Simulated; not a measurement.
# Ti8C4S4, PBE +U: a self-consistent calculation at fixed positions

Program: an electronic-structure code (development build), plane waves with its own PAW datasets. The cell matches entry 9008971 of the Crystallography Open Database, at 0.986 times its volume per atom.

## Input

Lengths are in Å, energies in eV and positions fractional. Keys for the starting density, mixing and convergence are left out.

```yaml
crystal:
  lattice:
    - [3.19519641, 0.0, 0.0]
    - [-3.19519641, 5.53423944, 0.0]
    - [0.0, 0.0, 11.14834883]
  atoms:
    - { symbol: Ti, position: [0.33333, 0.333335, 0.099], spin: 1.0 }
    - { symbol: Ti, position: [0.33333, 0.833335, 0.099], spin: 1.0 }
    - { symbol: Ti, position: [0.66666, 0.166665, 0.599], spin: 1.0 }
    - { symbol: Ti, position: [0.66666, 0.666665, 0.599], spin: 1.0 }
    - { symbol: Ti, position: [0.33333, 0.333335, 0.401], spin: 1.0 }
    - { symbol: Ti, position: [0.33333, 0.833335, 0.401], spin: 1.0 }
    - { symbol: Ti, position: [0.66667, 0.16667, 0.901], spin: 1.0 }
    - { symbol: Ti, position: [0.66667, 0.66667, 0.901], spin: 1.0 }
    - { symbol: C, position: [0.0, 0.0, 0.0], spin: 0.0 }
    - { symbol: C, position: [0.0, 0.5, 0.0], spin: 0.0 }
    - { symbol: C, position: [0.0, 0.0, 0.5], spin: 0.0 }
    - { symbol: C, position: [0.0, 0.5, 0.5], spin: 0.0 }
    - { symbol: S, position: [0.66667, 0.166665, 0.25], spin: 0.0 }
    - { symbol: S, position: [0.66667, 0.666665, 0.25], spin: 0.0 }
    - { symbol: S, position: [0.33334, 0.333335, 0.75], spin: 0.0 }
    - { symbol: S, position: [0.33334, 0.833335, 0.75], spin: 0.0 }
kpoints:
  mp_grid: { grid: [6, 3, 2], shift: [0.0, 0.0, 0.0] }
magnetization:
  spin_polarized: true
scf:
  occupations: { method: gaussian, width: 0.0278 }
hamiltonian:
  pseudopotentials: { kind: paw }
  xc: pbe
  hubbard:
    projectors: all-electron-ortho-atomic
    sites: [{ species: Ti, l: d, u_eff: 4.92 }]
basis:
  ecutwfc: 420
```

## Result

- Free energy: -24590.7440 eV per cell, -1536.9215 eV per atom (its zero depends on the PAW datasets)
- Energy extrapolated to zero smearing: -24590.7440 eV per cell
- Valence electrons: 136
- k-points at the start of the run: 20 (the crystal's symmetry wasn't imposed)
- Spin: collinear
- Total spin moment of the cell: about 0.0 μB

Electrons near each atom are the smooth valence density's integral over a sphere (radii in Å: Ti 1.40, C 1.06, S 1.32). The spheres may overlap, only waves up to 11 Å⁻¹ are summed, and the values aren't ionic charges. The spin moments are the program's own, from other spheres that don't overlap.

| Atom | Electrons | Spin moment, μB |
|---|---|---|
| Ti 1 | 11.31 | 0.57 |
| Ti 2 | 11.32 | -0.56 |
| Ti 3 | 11.32 | -0.56 |
| Ti 4 | 11.31 | 0.57 |
| Ti 5 | 11.32 | -0.57 |
| Ti 6 | 11.30 | 0.57 |
| Ti 7 | 11.31 | 0.57 |
| Ti 8 | 11.32 | -0.57 |
| C 9 | 4.05 | 0.00 |
| C 10 | 4.05 | 0.00 |
| C 11 | 4.05 | 0.00 |
| C 12 | 4.05 | 0.00 |
| S 13 | 5.72 | 0.00 |
| S 14 | 5.72 | 0.00 |
| S 15 | 5.72 | 0.00 |
| S 16 | 5.72 | 0.00 |

Long-wave Fourier components of the smooth valence density, as its integral over the cell times exp(-iG·r), in electrons:

| h k l | d, Å | Re | Im |
|---|---|---|---|
| 0 0 2 | 5.574 | 21.2 | 0.00 |
| 0 1 1 | 4.957 | 0.00 | -0.03 |
| 0 1 -1 | 4.957 | 0.00 | -0.03 |
| 0 1 2 | 3.927 | 0.01 | 0.02 |
| 0 1 -2 | 3.927 | 0.01 | -0.02 |
| 0 1 3 | 3.085 | 0.01 | -0.04 |
| 0 1 -3 | 3.085 | -0.01 | -0.04 |
| 0 0 4 | 2.787 | -24.7 | 0.02 |
| 1 -1 2 | 2.772 | -0.03 | 0.25 |
| 1 -1 -2 | 2.772 | 0.03 | -0.09 |
| 1 0 0 | 2.767 | -22.6 | -0.05 |
| 1 -2 0 | 2.767 | -22.6 | -0.05 |
| 0 2 0 | 2.767 | -22.5 | 0.00 |
| 1 0 1 | 2.686 | -19.1 | -0.08 |

A later search on this cell and these settings reached a state 1.5 meV per atom lower, so the state above isn't the ground state.
